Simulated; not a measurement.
# Ag2Cl2, a composed functional: a self-consistent calculation at fixed positions

Program: an electronic-structure code (development build), plane waves with its own PAW datasets. The cell is a known structure type with other elements put in, then strained and with its atoms displaced. It was generated, and needn't be a real material.

## Input

Lengths are in Å, energies in eV and positions fractional. Keys for the starting density, mixing and convergence are left out.

```yaml
crystal:
  lattice:
    - [4.283949, 0.024282, -0.024494]
    - [-2.120946, 3.582797, -0.03152]
    - [-0.040218, -0.08298, 6.654179]
  atoms:
    - { symbol: Ag, position: [0.400566, 0.680715, 0.003058] }
    - { symbol: Ag, position: [0.666589, 0.329097, 0.487922] }
    - { symbol: Cl, position: [0.341765, 0.689768, 0.414281] }
    - { symbol: Cl, position: [0.663921, 0.380012, 0.891996] }
kpoints:
  mp_grid: { grid: [3, 3, 2], shift: [0, 0, 0] }
magnetization:
  spin_polarized: false
scf:
  occupations: { method: methfessel_paxton, width: 0.2794 }
hamiltonian:
  pseudopotentials: { kind: paw }
  xc: { exchange: pbe, correlation: pbe, exx: { coeff: 0.353 } }
basis:
  ecutwfc: 420
```

## Result

The hybrid ran on the mesh above. Its free energy and density were then corrected to a 5×5×3 mesh, by adding the change that a PBE run showed between the two meshes.

- Free energy: -17352.0447 eV per cell, -4338.0112 eV per atom (its zero depends on the PAW datasets)
- Valence electrons: 52
- k-points at the start of the run: 10
- Spin: not polarised

Electrons near each atom are the smooth valence density's integral over a sphere (radii in Å: Ag 1.40, Cl 1.28). The spheres may overlap, only waves up to 11 Å⁻¹ are summed, and the values aren't ionic charges.

| Atom | Electrons |
|---|---|
| Ag 1 | 18.10 |
| Ag 2 | 18.06 |
| Cl 3 | 6.33 |
| Cl 4 | 6.38 |

Long-wave Fourier components of the smooth valence density, as its integral over the cell times exp(-iG·r), in electrons:

| h k l | d, Å | Re | Im |
|---|---|---|---|
| 0 0 1 | 6.652 | -0.44 | -0.92 |
| 1 0 0 | 3.698 | -23.6 | 4.14 |
| 1 -1 0 | 3.662 | -13.7 | 1.13 |
| 0 1 0 | 3.594 | -17.5 | 1.44 |
| 0 0 2 | 3.326 | 29.7 | 9.01 |
| 1 0 -1 | 3.264 | -0.86 | -14.5 |
| 1 -1 1 | 3.211 | 9.10 | 19.9 |
| 1 -1 -1 | 3.204 | 2.36 | 17.5 |
| 1 0 1 | 3.202 | -6.85 | -13.3 |
| 0 1 -1 | 3.195 | -3.07 | 18.9 |
| 0 1 1 | 3.130 | 2.47 | 17.9 |
| 1 0 -2 | 2.501 | -13.3 | 5.44 |
| 0 1 -2 | 2.472 | -11.9 | 4.28 |
| 1 -1 2 | 2.465 | -5.99 | -0.61 |

This state isn't known to be the ground state.
